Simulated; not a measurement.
# LuZr4O5, BLYP: a self-consistent calculation at fixed positions

Program: an electronic-structure code (development build), plane waves with its own PAW datasets. The cell is a known structure type with other elements put in, at an estimated volume. It was generated, and needn't be a real material.

## Input

Lengths are in Å, energies in eV and positions fractional. Keys for the starting density, mixing and convergence are left out.

```yaml
crystal:
  lattice:
    - [0.0, 0.0, 4.403433]
    - [3.594246, -3.594246, 2.201716]
    - [3.594246, 3.594246, -2.201716]
  atoms:
    - { symbol: Lu, position: [0.0, 0.0, 0.0] }
    - { symbol: Zr, position: [0.40318, 0.79487, 0.60123] }
    - { symbol: Zr, position: [0.19805, 0.39877, 0.79487] }
    - { symbol: Zr, position: [0.59682, 0.20513, 0.39877] }
    - { symbol: Zr, position: [0.80195, 0.60123, 0.20513] }
    - { symbol: O, position: [0.5, 0.0, 0.0] }
    - { symbol: O, position: [0.08289, 0.17642, 0.3422] }
    - { symbol: O, position: [0.25931, 0.6578, 0.17642] }
    - { symbol: O, position: [0.91711, 0.82358, 0.6578] }
    - { symbol: O, position: [0.74069, 0.3422, 0.82358] }
kpoints:
  mp_grid: { grid: [5, 4, 4], shift: [0.5, 0.5, 0.5] }
magnetization:
  spin_polarized: false
scf:
  occupations: { method: fermi_dirac, width: 0.0127 }
  lower_state_search: "off"
hamiltonian:
  pseudopotentials: { kind: paw }
  xc: blyp
basis:
  ecutwfc: 420
```

## Result

- Free energy: -34396.4962 eV per cell, -3439.6496 eV per atom (its zero depends on the PAW datasets)
- Energy extrapolated to zero smearing: -34396.4936 eV per cell
- Valence electrons: 103
- k-points at the start of the run: 40
- Spin: not polarised

Electrons near each atom are the smooth valence density's integral over a sphere (radii in Å: Lu 1.40, Zr 1.40, O 0.95). The spheres may overlap, only waves up to 11 Å⁻¹ are summed, and the values aren't ionic charges.

| Atom | Electrons |
|---|---|
| Lu 1 | 24.36 |
| Zr 2 | 10.45 |
| Zr 3 | 10.45 |
| Zr 4 | 10.45 |
| Zr 5 | 10.45 |
| O 6 | 5.85 |
| O 7 | 5.88 |
| O 8 | 5.88 |
| O 9 | 5.88 |
| O 10 | 5.88 |

Long-wave Fourier components of the smooth valence density, as its integral over the cell times exp(-iG·r), in electrons:

| h k l | d, Å | Re | Im |
|---|---|---|---|
| 0 0 1 | 5.083 | 16.1 | 0.00 |
| 0 1 0 | 5.083 | 16.1 | 0.00 |
| 1 0 -1 | 3.755 | 15.0 | 0.00 |
| 1 0 0 | 3.755 | 15.0 | 0.00 |
| 1 1 -1 | 3.755 | 15.0 | 0.00 |
| 1 1 0 | 3.755 | 15.0 | 0.00 |
| 0 1 -1 | 3.594 | 12.8 | 0.00 |
| 0 1 1 | 3.594 | 12.8 | 0.00 |
| 1 0 -2 | 2.596 | 7.24 | 0.00 |
| 1 0 1 | 2.596 | 17.1 | 0.00 |
| 1 1 1 | 2.596 | 7.25 | 0.00 |
| 1 1 -2 | 2.596 | 17.1 | 0.00 |
| 1 2 0 | 2.596 | 17.1 | 0.00 |
| 1 2 -1 | 2.596 | 7.24 | 0.00 |

This state isn't known to be the ground state.
